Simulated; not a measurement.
# S2Nd2F2, r2SCAN0: a self-consistent calculation at fixed positions

Program: an electronic-structure code (development build), plane waves with its own PAW datasets. The cell is a known structure type with other elements put in, at an estimated volume. It was generated, and needn't be a real material.

## Input

Lengths are in Å, energies in eV and positions fractional. Keys for the starting density, mixing and convergence are left out.

```yaml
crystal:
  lattice:
    - [3.9788101, 0.0, 0.0]
    - [0.0, 3.9788101, 0.0]
    - [0.0, 0.0, 6.92286918]
  atoms:
    - { symbol: S, position: [0.25, 0.25, 0.6493] }
    - { symbol: S, position: [0.75, 0.75, 0.3507] }
    - { symbol: Nd, position: [0.25, 0.25, 0.22921], spin: 3.0 }
    - { symbol: Nd, position: [0.75, 0.75, 0.77079], spin: 3.0 }
    - { symbol: F, position: [0.75, 0.25, 0.0] }
    - { symbol: F, position: [0.25, 0.75, 0.0] }
kpoints:
  mp_grid: { grid: [3, 3, 2], shift: [0, 0, 0] }
magnetization:
  spin_polarized: true
scf:
  occupations: { method: fermi_dirac }
hamiltonian:
  pseudopotentials: { kind: paw }
  xc: r2scan0
basis:
  ecutwfc: 500
```

## Result

The hybrid ran on the mesh above. Its free energy and density were then corrected to a 5×5×3 mesh, by adding the change that an r2SCAN run showed between the two meshes.

- Free energy: -18132.2464 eV per cell, -3022.0411 eV per atom (its zero depends on the PAW datasets)
- Valence electrons: 54
- Spin: collinear
- Total spin moment of the cell: about 6.0 μB

Electrons near each atom are the smooth valence density's integral over a sphere (radii in Å: S 1.32, Nd 1.40, F 0.96). The spheres may overlap, only waves up to 11 Å⁻¹ are summed, and the values aren't ionic charges. The spin moments are the program's own, from other spheres that don't overlap.

| Atom | Electrons | Spin moment, μB |
|---|---|---|
| S 1 | 5.46 | -0.04 |
| S 2 | 5.46 | -0.04 |
| Nd 3 | 11.27 | 2.96 |
| Nd 4 | 11.27 | 2.96 |
| F 5 | 6.78 | -0.01 |
| F 6 | 6.78 | -0.01 |

Long-wave Fourier components of the smooth valence density, as its integral over the cell times exp(-iG·r), in electrons:

| h k l | d, Å | Re | Im |
|---|---|---|---|
| 0 0 1 | 6.923 | 10.2 | 0.00 |
| 0 0 2 | 3.461 | -4.93 | 0.00 |
| 0 1 1 | 3.450 | -9.52 | 0.00 |
| 0 1 -1 | 3.450 | 9.52 | 0.00 |
| 1 0 1 | 3.450 | -9.52 | 0.00 |
| 1 0 -1 | 3.450 | 9.52 | 0.00 |
| 1 1 0 | 2.813 | -6.04 | 0.00 |
| 1 -1 0 | 2.813 | 6.04 | 0.00 |
| 0 1 2 | 2.611 | -6.61 | 0.00 |
| 0 1 -2 | 2.611 | 6.61 | 0.00 |
| 1 0 2 | 2.611 | -6.61 | 0.00 |
| 1 0 -2 | 2.611 | 6.61 | 0.00 |
| 1 1 1 | 2.606 | 11.2 | 0.00 |
| 1 1 -1 | 2.606 | 11.2 | 0.00 |

This state isn't known to be the ground state. A hybrid can settle in a wrong state on a partly filled d or f shell, so these values are doubtful.
